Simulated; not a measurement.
# Ag2Be4, PBE: a self-consistent calculation at fixed positions

Program: an electronic-structure code (development build), plane waves with its own PAW datasets. The cell matches entry 1509229 of the Crystallography Open Database, at 0.983 times its volume per atom.

## Input

Lengths are in Å, energies in eV and positions fractional. Keys for the starting density, mixing and convergence are left out.

```yaml
crystal:
  lattice:
    - [0.0, 3.131898, 3.131898]
    - [3.131898, 0.0, 3.131898]
    - [3.131898, 3.131898, 0.0]
  atoms:
    - { symbol: Ag, position: [0.0, 0.0, 0.0] }
    - { symbol: Ag, position: [0.25, 0.25, 0.25] }
    - { symbol: Be, position: [0.625, 0.625, 0.625] }
    - { symbol: Be, position: [0.125, 0.625, 0.625] }
    - { symbol: Be, position: [0.625, 0.625, 0.125] }
    - { symbol: Be, position: [0.625, 0.125, 0.625] }
kpoints:
  mp_grid: { grid: [5, 5, 5], shift: [0.0, 0.0, 0.0] }
magnetization:
  spin_polarized: false
scf:
  occupations: { method: fermi_dirac }
  lower_state_search: "off"
hamiltonian:
  pseudopotentials: { kind: paw }
  xc: pbe
basis:
  ecutwfc: 420
```

## Result

- Free energy: -15551.8800 eV per cell, -2591.9800 eV per atom (its zero depends on the PAW datasets)
- Energy extrapolated to zero smearing: -15551.8546 eV per cell
- Valence electrons: 46
- k-points at the start of the run: 10
- Spin: not polarised

Electrons near each atom are the smooth valence density's integral over a sphere (radii in Å: Ag 1.40, Be 1.31). The spheres may overlap, only waves up to 11 Å⁻¹ are summed, and the values aren't ionic charges.

| Atom | Electrons |
|---|---|
| Ag 1 | 18.43 |
| Ag 2 | 18.43 |
| Be 3 | 2.26 |
| Be 4 | 2.26 |
| Be 5 | 2.26 |
| Be 6 | 2.26 |

Long-wave Fourier components of the smooth valence density, as its integral over the cell times exp(-iG·r), in electrons:

| h k l | d, Å | Re | Im |
|---|---|---|---|
| 0 1 0 | 3.616 | 12.9 | -12.9 |
| 1 0 0 | 3.616 | 12.9 | -12.9 |
| 0 0 1 | 3.616 | 12.9 | -12.9 |
| 1 1 1 | 3.616 | 12.9 | 12.9 |
| 1 -1 0 | 2.215 | 19.0 | 0.00 |
| 0 1 -1 | 2.215 | 19.0 | 0.00 |
| 1 0 -1 | 2.215 | 19.0 | 0.00 |
| 1 2 1 | 2.215 | 19.0 | 0.00 |
| 2 1 1 | 2.215 | 19.0 | 0.00 |
| 1 1 2 | 2.215 | 19.0 | 0.00 |
| 0 2 1 | 1.889 | 7.60 | 7.60 |
| 2 0 1 | 1.889 | 7.60 | 7.60 |
| 1 2 0 | 1.889 | 7.60 | 7.60 |
| 1 -1 1 | 1.889 | 7.60 | -7.60 |

This state isn't known to be the ground state.
